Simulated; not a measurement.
# PdO, PBE0: a self-consistent calculation at fixed positions

Program: an electronic-structure code (development build), plane waves with its own PAW datasets. The cell matches entry 1011329 of the Crystallography Open Database, at 1.044 times its volume per atom.

## Input

Lengths are in Å, energies in eV and positions fractional. Keys for the starting density, mixing and convergence are left out.

```yaml
crystal:
  lattice:
    - [3.043864, 0.0, 0.0]
    - [0.0, 3.043864, 0.0]
    - [0.0, 0.0, 5.276031]
  atoms:
    - { symbol: Pd, position: [0.0, 0.0, 0.0], spin: 1.0 }
    - { symbol: O, position: [0.5, 0.5, 0.5] }
kpoints:
  mp_grid: { grid: [6, 6, 4], shift: [0, 0, 0] }
magnetization:
  spin_polarized: true
scf:
  occupations: { method: fermi_dirac }
hamiltonian:
  pseudopotentials: { kind: paw }
  xc: pbe0
basis:
  ecutwfc: 420
```

## Result

- Free energy: -7535.2326 eV per cell, -3767.6163 eV per atom (its zero depends on the PAW datasets)
- Energy extrapolated to zero smearing: -7535.2300 eV per cell
- Valence electrons: 24
- k-points at the start of the run: 30
- Spin: collinear
- Total spin moment of the cell: about -1.0 μB

Electrons near each atom are the smooth valence density's integral over a sphere (radii in Å: Pd 1.40, O 0.95). The spheres may overlap, only waves up to 11 Å⁻¹ are summed, and the values aren't ionic charges. The spin moments are the program's own, from other spheres that don't overlap.

| Atom | Electrons | Spin moment, μB |
|---|---|---|
| Pd 1 | 16.81 | 0.58 |
| O 2 | 5.10 | -1.68 |

Long-wave Fourier components of the smooth valence density, as the integral over the cell of the density times exp(-iG·r), in electrons:

| h k l | d, Å | Re | Im |
|---|---|---|---|
| 0 0 1 | 5.276 | 9.99 | 0.00 |
| 0 1 0 | 3.044 | 7.48 | 0.00 |
| 1 0 0 | 3.044 | 7.41 | 0.00 |
| 0 0 2 | 2.638 | 14.5 | 0.00 |
| 0 1 1 | 2.637 | 14.3 | 0.00 |
| 0 1 -1 | 2.637 | 14.3 | 0.00 |
| 1 0 1 | 2.637 | 14.3 | 0.00 |
| 1 0 -1 | 2.637 | 14.3 | 0.00 |
| 1 1 0 | 2.152 | 11.6 | 0.00 |
| 1 -1 0 | 2.152 | 11.2 | 0.00 |
| 0 1 2 | 1.994 | 4.77 | 0.00 |
| 0 1 -2 | 1.994 | 4.77 | 0.00 |
| 1 0 2 | 1.994 | 4.64 | 0.00 |
| 1 0 -2 | 1.994 | 4.64 | 0.00 |

This state isn't known to be the ground state.
